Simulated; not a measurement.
# BiAgCs2Br6, r2SCAN: a self-consistent calculation at fixed positions

Program: an electronic-structure code (development build), plane waves with its own PAW datasets. The cell is strained, with displaced atoms. It was generated, and needn't be a real material.

## Input

Lengths are in Å, energies in eV and positions fractional. Keys for the starting density, mixing and convergence are left out.

```yaml
crystal:
  lattice:
    - [-0.102135, 5.746663, 5.345862]
    - [5.227909, 0.053266, 5.19046]
    - [5.40289, 5.766242, -0.121714]
  atoms:
    - { symbol: Bi, position: [0.019018, 0.991081, 0.981914] }
    - { symbol: Ag, position: [0.499293, 0.499892, 0.502874] }
    - { symbol: Cs, position: [0.263671, 0.290726, 0.229245] }
    - { symbol: Cs, position: [0.757362, 0.752149, 0.740543] }
    - { symbol: Br, position: [0.268189, 0.742976, 0.271839] }
    - { symbol: Br, position: [0.26902, 0.767232, 0.725918] }
    - { symbol: Br, position: [0.770415, 0.24859, 0.739356] }
    - { symbol: Br, position: [0.768269, 0.227156, 0.217824] }
    - { symbol: Br, position: [0.27538, 0.271647, 0.720261] }
    - { symbol: Br, position: [0.780876, 0.727766, 0.25281] }
kpoints:
  mp_grid: { grid: [3, 3, 3], shift: [0.5, 0.0, 0.0] }
magnetization:
  spin_polarized: false
scf:
  occupations: { method: fermi_dirac, width: 0.0951 }
  lower_state_search: "off"
hamiltonian:
  pseudopotentials: { kind: paw }
  xc: r2scan
basis:
  ecutwfc: 500
```

## Result

- Free energy: -48155.6202 eV per cell, -4815.5620 eV per atom (its zero depends on the PAW datasets)
- Energy extrapolated to zero smearing: -48155.6201 eV per cell
- Valence electrons: 94
- k-points at the start of the run: 14
- Spin: not polarised

Electrons near each atom are the smooth valence density's integral over a sphere (radii in Å: Bi 1.40, Ag 1.40, Cs 1.40, Br 1.40). The spheres may overlap, only waves up to 11 Å⁻¹ are summed, and the values aren't ionic charges.

| Atom | Electrons |
|---|---|
| Bi 1 | 12.76 |
| Ag 2 | 18.09 |
| Cs 3 | 6.68 |
| Cs 4 | 6.67 |
| Br 5 | 6.13 |
| Br 6 | 6.23 |
| Br 7 | 6.12 |
| Br 8 | 6.21 |
| Br 9 | 6.23 |
| Br 10 | 6.17 |

Long-wave Fourier components of the smooth valence density, as its integral over the cell times exp(-iG·r), in electrons:

| h k l | d, Å | Re | Im |
|---|---|---|---|
| 0 0 1 | 6.439 | -6.30 | 1.74 |
| 1 0 0 | 6.410 | -4.71 | -1.66 |
| 1 1 1 | 6.236 | -2.58 | 0.89 |
| 0 1 0 | 6.158 | -6.58 | 0.91 |
| 1 0 1 | 5.729 | 27.2 | 0.71 |
| 0 1 1 | 5.361 | 26.9 | 0.95 |
| 1 1 0 | 5.324 | 27.1 | 1.52 |
| 1 1 2 | 3.941 | 25.6 | 0.28 |
| 2 1 1 | 3.913 | 25.3 | 1.67 |
| 1 -1 0 | 3.889 | 24.7 | -0.15 |
| 0 1 -1 | 3.887 | 24.8 | -3.47 |
| 1 0 -1 | 3.879 | 25.1 | 0.53 |
| 1 2 1 | 3.683 | 24.1 | -1.96 |
| 1 0 2 | 3.433 | -5.11 | 1.21 |

This state isn't known to be the ground state.
